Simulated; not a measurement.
# MnO3Y, PBE +U: a self-consistent calculation at fixed positions

Program: an electronic-structure code (development build), plane waves with its own PAW datasets. The cell is a known structure type with other elements put in, at an estimated volume. It was generated, and needn't be a real material.

## Input

Lengths are in Å, energies in eV and positions fractional. Keys for the starting density, mixing and convergence are left out.

```yaml
crystal:
  lattice:
    - [4.05290282, 0.0, 0.0]
    - [0.0, 4.05290282, 0.0]
    - [0.0, 0.0, 4.05290282]
  atoms:
    - { symbol: Mn, position: [0.0, 0.0, 0.0], spin: 4.0 }
    - { symbol: O, position: [0.5, 0.0, 0.0] }
    - { symbol: O, position: [0.0, 0.5, 0.0] }
    - { symbol: O, position: [0.0, 0.0, 0.5] }
    - { symbol: "Y", position: [0.5, 0.5, 0.5] }
kpoints:
  mp_grid: { grid: [5, 5, 5], shift: [0.0, 0.0, 0.0] }
magnetization:
  spin_polarized: true
scf:
  occupations: { method: fermi_dirac }
hamiltonian:
  pseudopotentials: { kind: paw }
  xc: pbe
  hubbard:
    projectors: all-electron-ortho-atomic
    sites: [{ species: Mn, l: d, u_eff: 4.21 }]
basis:
  ecutwfc: 420
```

## Result

- Free energy: -9451.6128 eV per cell, -1890.3226 eV per atom (its zero depends on the PAW datasets)
- Energy extrapolated to zero smearing: -9451.5987 eV per cell
- Valence electrons: 44
- k-points at the start of the run: 10
- Spin: collinear
- Total spin moment of the cell: about 4.0 μB

Electrons near each atom are the smooth valence density's integral over a sphere (radii in Å: Mn 1.40, O 0.95, Y 1.40). The spheres may overlap, only waves up to 11 Å⁻¹ are summed, and the values aren't ionic charges. The spin moments are the program's own, from other spheres that don't overlap.

| Atom | Electrons | Spin moment, μB |
|---|---|---|
| Mn 1 | 14.80 | 3.62 |
| O 2 | 5.62 | -0.06 |
| O 3 | 5.62 | -0.06 |
| O 4 | 5.62 | -0.06 |
| Y 5 | 8.46 | 0.02 |

Eigenvalues of the Hubbard occupation matrices (spin up; spin down):

- Mn 1 3d: 0.79 0.79 1.00 1.00 1.00; 0.06 0.06 0.06 0.16 0.16

Long-wave Fourier components of the smooth valence density, as the integral over the cell of the density times exp(-iG·r), in electrons:

| h k l | d, Å | Re | Im |
|---|---|---|---|
| 0 0 1 | 4.053 | 10.3 | 0.00 |
| 0 1 0 | 4.053 | 10.3 | 0.00 |
| 1 0 0 | 4.053 | 10.3 | 0.00 |
| 0 1 1 | 2.866 | 10.4 | 0.00 |
| 0 1 -1 | 2.866 | 10.4 | 0.00 |
| 1 0 1 | 2.866 | 10.4 | 0.00 |
| 1 0 -1 | 2.866 | 10.4 | 0.00 |
| 1 1 0 | 2.866 | 10.4 | 0.00 |
| 1 -1 0 | 2.866 | 10.4 | 0.00 |
| 1 1 1 | 2.340 | -6.06 | 0.00 |
| 1 1 -1 | 2.340 | -6.06 | 0.00 |
| 1 -1 1 | 2.340 | -6.06 | 0.00 |
| 1 -1 -1 | 2.340 | -6.06 | 0.00 |
| 0 0 2 | 2.026 | 19.7 | 0.00 |

This state isn't known to be the ground state.
